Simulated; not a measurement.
# Li2GeTeO6, r2SCAN: a self-consistent calculation at fixed positions

Program: an electronic-structure code (development build), plane waves with its own PAW datasets. The cell is a slab in vacuum. It was generated, and needn't be a real material.

## Input

Lengths are in Å, energies in eV and positions fractional. Keys for the starting density, mixing and convergence are left out.

```yaml
crystal:
  lattice:
    - [4.883664, 0.0, 0.0]
    - [0.109735, -5.488018, 0.0]
    - [0.0, 0.0, 16.468948]
  atoms:
    - { symbol: Li, position: [0.156662, 0.765734, 0.064208] }
    - { symbol: Li, position: [0.625676, 0.814691, 0.174551] }
    - { symbol: Ge, position: [0.184299, 0.264928, 0.152348] }
    - { symbol: Te, position: [0.657738, 0.304898, 0.066544] }
    - { symbol: O, position: [0.360861, 0.543382, 0.113504] }
    - { symbol: O, position: [0.812455, 0.656743, 0.032569] }
    - { symbol: O, position: [0.826561, 0.419866, 0.172343] }
    - { symbol: O, position: [0.088929, 0.924884, 0.185128] }
    - { symbol: O, position: [0.965439, 0.168057, 0.04486] }
    - { symbol: O, position: [0.468582, 0.066685, 0.107792] }
kpoints:
  mp_grid: { grid: [4, 4, 1], shift: [0.0, 0.5, 0.0] }
magnetization:
  spin_polarized: false
scf:
  occupations: { method: fermi_dirac }
  lower_state_search: "off"
hamiltonian:
  pseudopotentials: { kind: paw }
  xc: r2scan
basis:
  ecutwfc: 500
```

## Result

- Free energy: -15111.9797 eV per cell, -1511.1980 eV per atom (its zero depends on the PAW datasets)
- Energy extrapolated to zero smearing: -15111.9410 eV per cell
- Valence electrons: 72
- k-points at the start of the run: 8
- Spin: not polarised

Electrons near each atom are the smooth valence density's integral over a sphere (radii in Å: Li 1.40, Ge 1.40, Te 1.40, O 0.95). The spheres may overlap, only waves up to 11 Å⁻¹ are summed, and the values aren't ionic charges.

| Atom | Electrons |
|---|---|
| Li 1 | 3.69 |
| Li 2 | 2.80 |
| Ge 3 | 13.63 |
| Te 4 | 15.48 |
| O 5 | 5.72 |
| O 6 | 5.50 |
| O 7 | 5.68 |
| O 8 | 5.49 |
| O 9 | 5.90 |
| O 10 | 5.92 |

Long-wave Fourier components of the smooth valence density, as its integral over the cell times exp(-iG·r), in electrons:

| h k l | d, Å | Re | Im |
|---|---|---|---|
| 0 0 1 | 16.469 | 52.0 | -42.5 |
| 0 0 2 | 8.235 | 10.7 | -53.0 |
| 0 0 3 | 5.490 | -17.1 | -31.9 |
| 0 1 0 | 5.488 | -4.88 | -20.4 |
| 0 1 1 | 5.207 | -17.2 | -13.7 |
| 0 1 -1 | 5.207 | 7.63 | -16.9 |
| 1 0 0 | 4.883 | 3.73 | 2.50 |
| 1 0 1 | 4.681 | -3.59 | 2.43 |
| 1 0 -1 | 4.681 | 4.75 | 8.61 |
| 0 1 2 | 4.567 | -21.1 | 0.03 |
| 0 1 -2 | 4.567 | 13.8 | -7.28 |
| 1 0 2 | 4.200 | -6.88 | 12.0 |
| 1 0 -2 | 4.200 | -0.79 | 11.3 |
| 0 0 4 | 4.117 | -16.6 | -6.60 |

This state isn't known to be the ground state.
